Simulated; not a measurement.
# ErF2, PBE: a self-consistent calculation at fixed positions

Program: an electronic-structure code (development build), plane waves with its own PAW datasets. The system is an isolated atom, molecule or cluster in a periodic box.

## Input

Lengths are in Å, energies in eV and positions fractional. Keys for the starting density, mixing and convergence are left out.

```yaml
crystal:
  lattice:
    - [12.557393, 0.0, 0.0]
    - [0.0, 9.303635, 0.0]
    - [0.0, 0.0, 10.550648]
  atoms:
    - { symbol: Er, position: [0.49975942, 0.500500768, 0.498893261] }
    - { symbol: F, position: [0.661436595, 0.54303092, 0.597041456] }
    - { symbol: F, position: [0.338563405, 0.45696908, 0.402958544] }
kpoints:
  mp_grid: { grid: [1, 1, 1], shift: [0.0, 0.0, 0.0] }
magnetization:
  spin_polarized: false
scf:
  occupations: { method: gaussian, width: 0.1393 }
  lower_state_search: "off"
hamiltonian:
  pseudopotentials: { kind: paw }
  xc: pbe
basis:
  ecutwfc: 420
```

## Result

- Free energy: -13703.6010 eV per cell, -4567.8670 eV per atom (its zero depends on the PAW datasets)
- Energy extrapolated to zero smearing: -13703.4431 eV per cell
- Valence electrons: 36
- k-points at the start of the run: 1
- Spin: not polarised

Electrons near each atom are the smooth valence density's integral over a sphere (radii in Å: Er 1.40, F 0.96). The spheres may overlap, only waves up to 11 Å⁻¹ are summed, and the values aren't ionic charges.

| Atom | Electrons |
|---|---|
| Er 1 | 19.94 |
| F 2 | 6.63 |
| F 3 | 6.63 |

Long-wave Fourier components of the smooth valence density, as its integral over the cell times exp(-iG·r), in electrons:

| h k l | d, Å | Re | Im |
|---|---|---|---|
| 1 0 0 | 12.557 | -28.1 | -0.03 |
| 0 0 1 | 10.551 | -32.3 | -0.14 |
| 0 1 0 | 9.304 | -34.1 | 0.06 |
| 1 0 1 | 8.078 | 18.8 | 0.16 |
| 1 0 -1 | 8.078 | 33.1 | -0.11 |
| 1 1 0 | 7.476 | 23.6 | -0.03 |
| 1 -1 0 | 7.476 | 30.1 | 0.09 |
| 0 1 1 | 6.978 | 28.5 | 0.07 |
| 0 1 -1 | 6.978 | 32.9 | -0.19 |
| 2 0 0 | 6.279 | 12.7 | 0.06 |
| 1 1 1 | 6.100 | -14.4 | -0.10 |
| 1 1 -1 | 6.100 | -29.9 | 0.16 |
| 1 -1 1 | 6.100 | -22.0 | -0.22 |
| 1 -1 -1 | 6.100 | -32.9 | 0.04 |

This state isn't known to be the ground state.
